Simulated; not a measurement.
# HfSn, a composed functional: a self-consistent calculation at fixed positions

Program: an electronic-structure code (development build), plane waves with its own PAW datasets. The cell is a known structure type with other elements put in, at an estimated volume. It was generated, and needn't be a real material.

## Input

Lengths are in Å, energies in eV and positions fractional. Keys for the starting density, mixing and convergence are left out.

```yaml
crystal:
  lattice:
    - [0.0, 2.670024, 2.670024]
    - [2.670024, 0.0, 2.670024]
    - [2.670024, 2.670024, 0.0]
  atoms:
    - { symbol: Hf, position: [0.0, 0.0, 0.0] }
    - { symbol: Sn, position: [0.5, 0.5, 0.5] }
kpoints:
  mp_grid: { grid: [4, 4, 4], shift: [0, 0, 0] }
magnetization:
  spin_polarized: false
scf:
  occupations: { method: cold, width: 0.0254 }
hamiltonian:
  pseudopotentials: { kind: paw }
  xc:
    exchange: pbe
    correlation: pbe
    exx: { coeff: 0.151, omega: 0.251 }
basis:
  ecutwfc: 420
```

## Result

The hybrid ran on the mesh above. Its free energy and density were then corrected to a 6×6×6 mesh, by adding the change that a PBE run showed between the two meshes.

- Free energy: -21747.4078 eV per cell, -10873.7039 eV per atom (its zero depends on the PAW datasets)
- Valence electrons: 40
- k-points at the start of the run: 8
- Spin: not polarised

Electrons near each atom are the smooth valence density's integral over a sphere (radii in Å: Hf 1.40, Sn 1.40). The spheres may overlap, only waves up to 11 Å⁻¹ are summed, and the values aren't ionic charges.

| Atom | Electrons |
|---|---|
| Hf 1 | 24.34 |
| Sn 2 | 12.98 |

Long-wave Fourier components of the smooth valence density, as its integral over the cell times exp(-iG·r), in electrons:

| h k l | d, Å | Re | Im |
|---|---|---|---|
| 0 1 0 | 3.083 | 9.30 | 0.00 |
| 1 0 0 | 3.083 | 9.30 | 0.00 |
| 1 1 1 | 3.083 | 9.30 | 0.00 |
| 0 0 1 | 3.083 | 9.30 | 0.00 |
| 0 1 1 | 2.670 | 23.3 | 0.00 |
| 1 0 1 | 2.670 | 23.3 | 0.00 |
| 1 1 0 | 2.670 | 23.3 | 0.00 |
| 1 1 2 | 1.888 | 16.1 | 0.00 |
| 1 -1 0 | 1.888 | 16.1 | 0.00 |
| 1 2 1 | 1.888 | 16.1 | 0.00 |
| 2 1 1 | 1.888 | 16.1 | 0.00 |
| 0 1 -1 | 1.888 | 16.1 | 0.00 |
| 1 0 -1 | 1.888 | 16.1 | 0.00 |
| 0 2 1 | 1.610 | 5.26 | 0.00 |

This state isn't known to be the ground state.
